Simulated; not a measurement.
# CSH2, PBE: a self-consistent calculation at fixed positions

Program: an electronic-structure code (development build), plane waves with its own PAW datasets. The system is an isolated atom, molecule or cluster in a periodic box.

## Input

Lengths are in Å, energies in eV and positions fractional. Keys for the starting density, mixing and convergence are left out.

```yaml
crystal:
  lattice:
    - [12.806362, 0.0, 0.0]
    - [0.0, 11.544611, 0.0]
    - [0.0, 0.0, 12.512715]
  atoms:
    - { symbol: C, position: [0.505684633, 0.488867094, 0.498927126] }
    - { symbol: S, position: [0.413640803, 0.541150937, 0.423348092] }
    - { symbol: H, position: [0.586359197, 0.491108347, 0.469761311] }
    - { symbol: H, position: [0.482246698, 0.458849063, 0.576651908] }
kpoints:
  mp_grid: { grid: [1, 1, 1], shift: [0.0, 0.0, 0.0] }
magnetization:
  spin_polarized: false
scf:
  occupations: { method: fixed }
  lower_state_search: "off"
hamiltonian:
  pseudopotentials: { kind: paw }
  xc: pbe
basis:
  ecutwfc: 420
```

## Result

- Free energy: -1183.6625 eV per cell, -295.9156 eV per atom (its zero depends on the PAW datasets)
- Valence electrons: 12
- k-points at the start of the run: 1
- Spin: not polarised

Electrons near each atom are the smooth valence density's integral over a sphere (radii in Å: C 1.06, S 1.32, H 0.66). The spheres may overlap, only waves up to 11 Å⁻¹ are summed, and the values aren't ionic charges.

| Atom | Electrons |
|---|---|
| C 1 | 4.31 |
| S 2 | 5.57 |
| H 3 | 0.86 |
| H 4 | 0.89 |

Long-wave Fourier components of the smooth valence density, as its integral over the cell times exp(-iG·r), in electrons:

| h k l | d, Å | Re | Im |
|---|---|---|---|
| 1 0 0 | 12.806 | -10.6 | -2.52 |
| 0 0 1 | 12.513 | -10.7 | -2.48 |
| 0 1 0 | 11.545 | -11.2 | 0.94 |
| 1 0 1 | 8.950 | 8.30 | 4.06 |
| 1 0 -1 | 8.950 | 10.6 | 0.08 |
| 1 1 0 | 8.575 | 10.6 | 1.58 |
| 1 -1 0 | 8.575 | 9.15 | 2.97 |
| 0 1 1 | 8.485 | 10.8 | 1.53 |
| 0 1 -1 | 8.485 | 9.29 | -2.99 |
| 1 1 1 | 7.073 | -9.06 | -3.47 |
| 1 1 -1 | 7.073 | -9.93 | 0.80 |
| 1 -1 1 | 7.073 | -6.57 | -3.88 |
| 1 -1 -1 | 7.073 | -9.96 | -0.90 |
| 2 0 0 | 6.403 | 7.12 | 3.63 |

This state isn't known to be the ground state.
